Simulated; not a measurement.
# O8Se2Ta4, a composed functional: a self-consistent calculation at fixed positions

Program: an electronic-structure code (development build), plane waves with its own PAW datasets. The cell is disordered. It was generated, and needn't be a real material.

## Input

Lengths are in Å, energies in eV and positions fractional. Keys for the starting density, mixing and convergence are left out.

```yaml
crystal:
  lattice:
    - [5.798785, 0.239812, -0.420558]
    - [0.442599, 4.906979, -0.479792]
    - [-0.33446, 1.001247, 7.06197]
  atoms:
    - { symbol: O, position: [0.32462, 0.032325, 0.026738] }
    - { symbol: O, position: [0.630515, 0.795663, 0.048468] }
    - { symbol: O, position: [0.927426, 0.63082, 0.309317] }
    - { symbol: O, position: [0.683924, 0.084994, 0.90094] }
    - { symbol: Se, position: [0.02718, 0.402513, 0.580272] }
    - { symbol: Se, position: [0.822089, 0.526301, 0.866503] }
    - { symbol: O, position: [0.553173, 0.075023, 0.212597] }
    - { symbol: O, position: [0.287197, 0.949253, 0.428944] }
    - { symbol: O, position: [0.987007, 0.991795, 0.858219] }
    - { symbol: O, position: [0.18682, 0.352742, 0.90874] }
    - { symbol: Ta, position: [0.963601, 0.150787, 0.184729] }
    - { symbol: Ta, position: [0.346006, 0.73445, 0.754047] }
    - { symbol: Ta, position: [0.737041, 0.980062, 0.549734] }
    - { symbol: Ta, position: [0.327662, 0.578653, 0.200398] }
kpoints:
  mp_grid: { grid: [3, 4, 3], shift: [0.0, 0.5, 0.0] }
magnetization:
  spin_polarized: false
scf:
  occupations: { method: fermi_dirac, width: 0.0155 }
  lower_state_search: "off"
hamiltonian:
  pseudopotentials: { kind: paw }
  xc: { exchange: r2scan, correlation: pbesol }
basis:
  ecutwfc: 500
```

## Result

- Free energy: -55323.4893 eV per cell, -3951.6778 eV per atom (its zero depends on the PAW datasets)
- Energy extrapolated to zero smearing: -55323.4852 eV per cell
- Valence electrons: 132
- k-points at the start of the run: 18
- Spin: not polarised

Electrons near each atom are the smooth valence density's integral over a sphere (radii in Å: O 0.95, Se 1.40, Ta 1.40). The spheres may overlap, only waves up to 11 Å⁻¹ are summed, and the values aren't ionic charges.

| Atom | Electrons |
|---|---|
| O 1 | 5.48 |
| O 2 | 5.49 |
| O 3 | 5.49 |
| O 4 | 5.44 |
| Se 5 | 15.03 |
| Se 6 | 15.05 |
| O 7 | 5.47 |
| O 8 | 5.50 |
| O 9 | 5.51 |
| O 10 | 5.54 |
| Ta 11 | 10.58 |
| Ta 12 | 10.61 |
| Ta 13 | 10.60 |
| Ta 14 | 10.55 |

Long-wave Fourier components of the smooth valence density, as its integral over the cell times exp(-iG·r), in electrons:

| h k l | d, Å | Re | Im |
|---|---|---|---|
| 0 0 1 | 7.084 | 12.5 | 6.62 |
| 1 0 0 | 5.723 | 16.2 | 3.68 |
| 0 1 0 | 4.896 | 1.02 | 2.45 |
| 1 0 -1 | 4.736 | -1.55 | -4.73 |
| 1 0 1 | 4.214 | -15.9 | 10.2 |
| 0 1 1 | 4.136 | -2.23 | -9.37 |
| 1 1 0 | 4.013 | -14.5 | -11.3 |
| 0 1 -1 | 3.928 | 3.20 | 10.0 |
| 1 1 -1 | 3.550 | -4.58 | -0.95 |
| 0 0 2 | 3.542 | -1.60 | 1.98 |
| 1 -1 0 | 3.484 | -18.4 | 20.8 |
| 1 1 1 | 3.436 | 11.7 | -10.2 |
| 1 -1 -1 | 3.274 | 9.69 | -1.20 |
| 1 0 -2 | 3.186 | 8.61 | 2.39 |

This state isn't known to be the ground state.
